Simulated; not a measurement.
# Al2Si2Na2, PBE: a self-consistent calculation at fixed positions

Program: an electronic-structure code (development build), plane waves with its own PAW datasets. The cell matches entry 7221265 of the Crystallography Open Database, at 0.985 times its volume per atom.

## Input

Lengths are in Å, energies in eV and positions fractional. Keys for the starting density, mixing and convergence are left out.

```yaml
crystal:
  lattice:
    - [4.114573, 0.0, 0.0]
    - [0.0, 4.114573, 0.0]
    - [0.0, 0.0, 7.342548]
  atoms:
    - { symbol: Al, position: [0.75, 0.25, 0.0] }
    - { symbol: Al, position: [0.25, 0.75, 0.0] }
    - { symbol: Si, position: [0.25, 0.25, 0.223] }
    - { symbol: Si, position: [0.75, 0.75, 0.777] }
    - { symbol: Na, position: [0.25, 0.25, 0.622] }
    - { symbol: Na, position: [0.75, 0.75, 0.378] }
kpoints:
  mp_grid: { grid: [5, 5, 3], shift: [0.0, 0.0, 0.0] }
magnetization:
  spin_polarized: false
scf:
  occupations: { method: fermi_dirac }
  lower_state_search: "off"
hamiltonian:
  pseudopotentials: { kind: paw }
  xc: pbe
basis:
  ecutwfc: 420
```

## Result

- Free energy: -5319.9062 eV per cell, -886.6510 eV per atom (its zero depends on the PAW datasets)
- Energy extrapolated to zero smearing: -5319.8787 eV per cell
- Valence electrons: 32
- k-points at the start of the run: 12
- Spin: not polarised

Electrons near each atom are the smooth valence density's integral over a sphere (radii in Å: Al 1.40, Si 1.40, Na 1.40). The spheres may overlap, only waves up to 11 Å⁻¹ are summed, and the values aren't ionic charges.

| Atom | Electrons |
|---|---|
| Al 1 | 2.10 |
| Al 2 | 2.10 |
| Si 3 | 3.27 |
| Si 4 | 3.27 |
| Na 5 | 8.29 |
| Na 6 | 8.29 |

Long-wave Fourier components of the smooth valence density, as its integral over the cell times exp(-iG·r), in electrons:

| h k l | d, Å | Re | Im |
|---|---|---|---|
| 0 0 1 | 7.343 | -6.32 | 0.00 |
| 0 0 2 | 3.671 | -0.93 | 0.00 |
| 0 1 1 | 3.589 | 6.46 | 0.00 |
| 0 1 -1 | 3.589 | -6.46 | 0.00 |
| 1 0 1 | 3.589 | 6.46 | 0.00 |
| 1 0 -1 | 3.589 | -6.46 | 0.00 |
| 1 1 0 | 2.909 | -14.3 | 0.00 |
| 1 -1 0 | 2.909 | 14.3 | 0.00 |
| 0 1 2 | 2.739 | -13.3 | 0.00 |
| 0 1 -2 | 2.739 | 13.3 | 0.00 |
| 1 0 2 | 2.739 | -13.3 | 0.00 |
| 1 0 -2 | 2.739 | 13.3 | 0.00 |
| 1 1 1 | 2.705 | 9.46 | 0.00 |
| 1 1 -1 | 2.705 | 9.46 | 0.00 |

This state isn't known to be the ground state.
